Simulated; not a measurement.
# Cu4Re4Se8, r2SCAN: a self-consistent calculation at fixed positions

Program: an electronic-structure code (development build), plane waves with its own PAW datasets. The cell is a known structure type with other elements put in, at an estimated volume. It was generated, and needn't be a real material.

## Input

Lengths are in Å, energies in eV and positions fractional. Keys for the starting density, mixing and convergence are left out.

```yaml
crystal:
  lattice:
    - [5.659735, 0.0, 0.0]
    - [0.0, 5.659735, 0.0]
    - [0.0, 0.0, 11.308211]
  atoms:
    - { symbol: Cu, position: [0.0, 0.0, 0.0] }
    - { symbol: Cu, position: [0.0, 0.0, 0.5] }
    - { symbol: Cu, position: [0.0, 0.0, 0.25] }
    - { symbol: Cu, position: [0.0, 0.0, 0.75] }
    - { symbol: Re, position: [0.0, 0.5, 0.0001] }
    - { symbol: Re, position: [0.5, 0.0, 0.9999] }
    - { symbol: Re, position: [0.0, 0.5, 0.4999] }
    - { symbol: Re, position: [0.5, 0.0, 0.5001] }
    - { symbol: Se, position: [0.2487, 0.2597, 0.1254] }
    - { symbol: Se, position: [0.2597, 0.7513, 0.8746] }
    - { symbol: Se, position: [0.7513, 0.7403, 0.1254] }
    - { symbol: Se, position: [0.7403, 0.2487, 0.8746] }
    - { symbol: Se, position: [0.2487, 0.7403, 0.3746] }
    - { symbol: Se, position: [0.2597, 0.2487, 0.6254] }
    - { symbol: Se, position: [0.7513, 0.2597, 0.3746] }
    - { symbol: Se, position: [0.7403, 0.7513, 0.6254] }
kpoints:
  mp_grid: { grid: [3, 3, 2], shift: [0.5, 0.5, 0.0] }
magnetization:
  spin_polarized: false
scf:
  occupations: { method: fermi_dirac }
  lower_state_search: "off"
hamiltonian:
  pseudopotentials: { kind: paw }
  xc: r2scan
basis:
  ecutwfc: 500
```

## Result

- Free energy: -113869.6106 eV per cell, -7116.8507 eV per atom (its zero depends on the PAW datasets)
- Energy extrapolated to zero smearing: -113869.4054 eV per cell
- Valence electrons: 264
- k-points at the start of the run: 6
- Spin: not polarised

Electrons near each atom are the smooth valence density's integral over a sphere (radii in Å: Cu 1.40, Re 1.40, Se 1.40). The spheres may overlap, only waves up to 11 Å⁻¹ are summed, and the values aren't ionic charges.

| Atom | Electrons |
|---|---|
| Cu 1 | 18.75 |
| Cu 2 | 18.75 |
| Cu 3 | 18.50 |
| Cu 4 | 18.50 |
| Re 5 | 13.65 |
| Re 6 | 13.65 |
| Re 7 | 13.65 |
| Re 8 | 13.65 |
| Se 9 | 15.20 |
| Se 10 | 15.20 |
| Se 11 | 15.20 |
| Se 12 | 15.20 |
| Se 13 | 15.20 |
| Se 14 | 15.20 |
| Se 15 | 15.20 |
| Se 16 | 15.20 |

Long-wave Fourier components of the smooth valence density, as its integral over the cell times exp(-iG·r), in electrons:

| h k l | d, Å | Re | Im |
|---|---|---|---|
| 0 1 0 | 5.660 | 66.6 | 0.00 |
| 1 0 0 | 5.660 | 66.6 | 0.00 |
| 0 0 2 | 5.654 | 49.1 | 0.00 |
| 0 1 1 | 5.061 | 0.00 | 2.72 |
| 0 1 -1 | 5.061 | 0.00 | -2.72 |
| 1 0 1 | 5.061 | 0.00 | -2.72 |
| 1 0 -1 | 5.061 | 0.00 | 2.72 |
| 1 1 0 | 4.002 | 22.6 | 0.00 |
| 1 -1 0 | 4.002 | 22.6 | 0.00 |
| 0 1 2 | 4.000 | -0.05 | 0.00 |
| 0 1 -2 | 4.000 | -0.05 | 0.00 |
| 1 0 2 | 4.000 | -0.05 | 0.00 |
| 1 0 -2 | 4.000 | -0.05 | 0.00 |
| 1 1 2 | 3.267 | -35.8 | 91.3 |

This state isn't known to be the ground state.
